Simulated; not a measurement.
# SiMg2, a composed functional: a self-consistent calculation at fixed positions

Program: an electronic-structure code (development build), plane waves with its own PAW datasets. The cell is strained, with displaced atoms. It was generated, and needn't be a real material.

## Input

Lengths are in Å, energies in eV and positions fractional. Keys for the starting density, mixing and convergence are left out.

```yaml
crystal:
  lattice:
    - [-0.120457, 3.134067, 3.128562]
    - [3.204978, -0.167619, 3.175724]
    - [3.201228, 3.177478, -0.163869]
  atoms:
    - { symbol: Si, position: [0.003261, 0.978819, 0.015139] }
    - { symbol: Mg, position: [0.287917, 0.245411, 0.229513] }
    - { symbol: Mg, position: [0.734187, 0.757982, 0.738523] }
kpoints:
  mp_grid: { grid: [3, 3, 3], shift: [0, 0, 0] }
magnetization:
  spin_polarized: false
scf:
  occupations: { method: cold, width: 0.0213 }
hamiltonian:
  pseudopotentials: { kind: paw }
  xc: { preset: r2scan0, exx: 0.219 }
basis:
  ecutwfc: 500
```

## Result

The hybrid ran on the mesh above. Its free energy and density were then corrected to a 5×5×5 mesh, by adding the change that an r2SCAN run showed between the two meshes.

- Free energy: -4491.7455 eV per cell, -1497.2485 eV per atom (its zero depends on the PAW datasets)
- Valence electrons: 24
- k-points at the start of the run: 14
- Spin: not polarised

Electrons near each atom are the smooth valence density's integral over a sphere (radii in Å: Si 1.40, Mg 1.40). The spheres may overlap, only waves up to 11 Å⁻¹ are summed, and the values aren't ionic charges.

| Atom | Electrons |
|---|---|
| Si 1 | 3.31 |
| Mg 2 | 8.86 |
| Mg 3 | 8.86 |

Long-wave Fourier components of the smooth valence density, as its integral over the cell times exp(-iG·r), in electrons:

| h k l | d, Å | Re | Im |
|---|---|---|---|
| 0 1 0 | 3.830 | 2.60 | 0.27 |
| 0 0 1 | 3.824 | 2.43 | -0.16 |
| 1 0 0 | 3.755 | -0.68 | 0.15 |
| 1 1 1 | 3.573 | 3.21 | 0.06 |
| 0 1 1 | 3.260 | -13.1 | -1.26 |
| 1 0 1 | 3.232 | -13.0 | -0.62 |
| 1 1 0 | 3.227 | -13.0 | 1.33 |
| 0 1 -1 | 2.363 | 12.9 | -1.35 |
| 1 -1 0 | 2.343 | 12.5 | -0.75 |
| 1 0 -1 | 2.338 | 12.4 | -2.07 |
| 1 2 1 | 2.251 | 12.5 | 0.14 |
| 1 1 2 | 2.251 | 12.4 | 1.47 |
| 2 1 1 | 2.212 | 11.8 | -0.58 |
| 1 -1 1 | 2.002 | -2.17 | -0.08 |

This state isn't known to be the ground state.
